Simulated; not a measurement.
# Zr2B24, a composed functional: a self-consistent calculation at fixed positions

Program: an electronic-structure code (development build), plane waves with its own PAW datasets. The cell is disordered. It was generated, and needn't be a real material.

## Input

Lengths are in Å, energies in eV and positions fractional. Keys for the starting density, mixing and convergence are left out.

```yaml
crystal:
  lattice:
    - [6.524981, -0.877643, -0.233286]
    - [0.066895, 4.900946, -0.330202]
    - [0.847628, 0.078275, 7.084993]
  atoms:
    - { symbol: Zr, position: [0.860824, 0.290572, 0.673234] }
    - { symbol: Zr, position: [0.34893, 0.548466, 0.952489] }
    - { symbol: B, position: [0.679379, 0.54943, 0.453759] }
    - { symbol: B, position: [0.733219, 0.587432, 0.950736] }
    - { symbol: B, position: [0.241763, 0.436089, 0.622926] }
    - { symbol: B, position: [0.835997, 0.998581, 0.958473] }
    - { symbol: B, position: [0.260676, 0.695035, 0.429418] }
    - { symbol: B, position: [0.244449, 0.286652, 0.256336] }
    - { symbol: B, position: [0.950327, 0.248267, 0.285773] }
    - { symbol: B, position: [0.99254, 0.821628, 0.641968] }
    - { symbol: B, position: [0.528259, 0.160611, 0.057645] }
    - { symbol: B, position: [0.677617, 0.082974, 0.361132] }
    - { symbol: B, position: [0.098401, 0.990392, 0.399264] }
    - { symbol: B, position: [0.01438, 0.717413, 0.895812] }
    - { symbol: B, position: [0.906811, 0.780512, 0.182495] }
    - { symbol: B, position: [0.97404, 0.358513, 0.019523] }
    - { symbol: B, position: [0.45107, 0.263817, 0.47583] }
    - { symbol: B, position: [0.278254, 0.864847, 0.69822] }
    - { symbol: B, position: [0.479468, 0.549485, 0.276541] }
    - { symbol: B, position: [0.402254, 0.98324, 0.280895] }
    - { symbol: B, position: [0.631663, 0.841821, 0.141043] }
    - { symbol: B, position: [0.730961, 0.406362, 0.184515] }
    - { symbol: B, position: [0.180848, 0.945485, 0.11645] }
    - { symbol: B, position: [0.971728, 0.612951, 0.40523] }
    - { symbol: B, position: [0.133156, 0.09486, 0.880338] }
    - { symbol: B, position: [0.698364, 0.804498, 0.738071] }
kpoints:
  mp_grid: { grid: [3, 4, 3], shift: [0.0, 0.0, 0.0] }
magnetization:
  spin_polarized: false
scf:
  occupations: { method: fermi_dirac, width: 0.0293 }
  lower_state_search: "off"
hamiltonian:
  pseudopotentials: { kind: paw }
  xc: { exchange: r2scan, correlation: pbe }
basis:
  ecutwfc: 500
```

## Result

- Free energy: -12120.7666 eV per cell, -466.1833 eV per atom (its zero depends on the PAW datasets)
- Energy extrapolated to zero smearing: -12120.7559 eV per cell
- Valence electrons: 96
- k-points at the start of the run: 19
- Spin: not polarised

Electrons near each atom are the smooth valence density's integral over a sphere (radii in Å: Zr 1.40, B 1.15). The spheres may overlap, only waves up to 11 Å⁻¹ are summed, and the values aren't ionic charges.

| Atom | Electrons |
|---|---|
| Zr 1 | 10.11 |
| Zr 2 | 10.15 |
| B 3 | 2.79 |
| B 4 | 3.06 |
| B 5 | 2.70 |
| B 6 | 3.04 |
| B 7 | 3.02 |
| B 8 | 2.99 |
| B 9 | 3.04 |
| B 10 | 2.97 |
| B 11 | 2.73 |
| B 12 | 2.83 |
| B 13 | 2.92 |
| B 14 | 3.09 |
| B 15 | 2.92 |
| B 16 | 2.97 |
| B 17 | 2.86 |
| B 18 | 2.63 |
| B 19 | 3.12 |
| B 20 | 3.18 |
| B 21 | 3.26 |
| B 22 | 3.14 |
| B 23 | 2.99 |
| B 24 | 3.14 |
| B 25 | 2.95 |
| B 26 | 2.59 |

Long-wave Fourier components of the smooth valence density, as its integral over the cell times exp(-iG·r), in electrons:

| h k l | d, Å | Re | Im |
|---|---|---|---|
| 0 0 1 | 7.105 | 5.21 | -1.09 |
| 1 0 0 | 6.524 | 6.05 | 0.59 |
| 1 0 1 | 4.997 | -5.77 | 3.89 |
| 0 1 0 | 4.874 | -7.31 | -1.44 |
| 1 0 -1 | 4.635 | -2.27 | -10.5 |
| 1 -1 0 | 4.135 | -1.05 | 4.06 |
| 0 1 -1 | 4.106 | -3.19 | 7.98 |
| 0 1 1 | 3.937 | -1.54 | 1.32 |
| 1 -1 1 | 3.716 | 0.70 | 2.43 |
| 1 1 0 | 3.708 | 8.71 | -1.43 |
| 0 0 2 | 3.553 | 1.07 | 0.87 |
| 1 -1 -1 | 3.447 | 10.6 | 7.79 |
| 1 1 1 | 3.299 | 1.93 | 7.59 |
| 1 1 -1 | 3.276 | -0.30 | -1.38 |

This state isn't known to be the ground state.
